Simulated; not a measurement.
# H6TeRb2, r2SCAN: a self-consistent calculation at fixed positions

Program: an electronic-structure code (development build), plane waves with its own PAW datasets. The cell is a known structure type with other elements put in, at an estimated volume. It was generated, and needn't be a real material.

## Input

Lengths are in Å, energies in eV and positions fractional. Keys for the starting density, mixing and convergence are left out.

```yaml
crystal:
  lattice:
    - [0.0, 4.246546, 4.246546]
    - [4.246546, 0.0, 4.246546]
    - [4.246546, 4.246546, 0.0]
  atoms:
    - { symbol: H, position: [0.762, 0.238, 0.238] }
    - { symbol: H, position: [0.238, 0.762, 0.238] }
    - { symbol: H, position: [0.238, 0.762, 0.762] }
    - { symbol: H, position: [0.762, 0.238, 0.762] }
    - { symbol: H, position: [0.238, 0.238, 0.762] }
    - { symbol: H, position: [0.762, 0.762, 0.238] }
    - { symbol: Te, position: [0.0, 0.0, 0.0] }
    - { symbol: Rb, position: [0.25, 0.25, 0.25] }
    - { symbol: Rb, position: [0.75, 0.75, 0.75] }
kpoints:
  mp_grid: { grid: [4, 4, 4], shift: [0.0, 0.0, 0.0] }
magnetization:
  spin_polarized: false
scf:
  occupations: { method: fermi_dirac, width: 0.0121 }
  lower_state_search: "off"
hamiltonian:
  pseudopotentials: { kind: paw }
  xc: r2scan
basis:
  ecutwfc: 500
```

## Result

- Free energy: -13644.1281 eV per cell, -1516.0142 eV per atom (its zero depends on the PAW datasets)
- Energy extrapolated to zero smearing: -13644.1281 eV per cell
- Valence electrons: 40
- k-points at the start of the run: 8
- Spin: not polarised

Electrons near each atom are the smooth valence density's integral over a sphere (radii in Å: H 0.66, Te 1.40, Rb 1.40). The spheres may overlap, only waves up to 11 Å⁻¹ are summed, and the values aren't ionic charges.

| Atom | Electrons |
|---|---|
| H 1 | 0.61 |
| H 2 | 0.61 |
| H 3 | 0.61 |
| H 4 | 0.61 |
| H 5 | 0.61 |
| H 6 | 0.61 |
| Te 7 | 14.02 |
| Rb 8 | 7.47 |
| Rb 9 | 7.47 |

Long-wave Fourier components of the smooth valence density, as its integral over the cell times exp(-iG·r), in electrons:

| h k l | d, Å | Re | Im |
|---|---|---|---|
| 0 0 1 | 4.904 | 12.9 | 0.00 |
| 0 1 0 | 4.904 | 12.9 | 0.00 |
| 1 0 0 | 4.904 | 12.9 | 0.00 |
| 1 1 1 | 4.904 | 12.9 | 0.00 |
| 0 1 1 | 4.247 | 1.98 | 0.00 |
| 1 0 1 | 4.247 | 1.98 | 0.00 |
| 1 1 0 | 4.247 | 1.98 | 0.00 |
| 0 1 -1 | 3.003 | 16.2 | 0.00 |
| 1 0 -1 | 3.003 | 16.2 | 0.00 |
| 1 1 2 | 3.003 | 16.2 | 0.00 |
| 1 2 1 | 3.003 | 16.2 | 0.00 |
| 1 -1 0 | 3.003 | 16.2 | 0.00 |
| 2 1 1 | 3.003 | 16.2 | 0.00 |
| 0 1 2 | 2.561 | 7.93 | 0.00 |

This state isn't known to be the ground state.
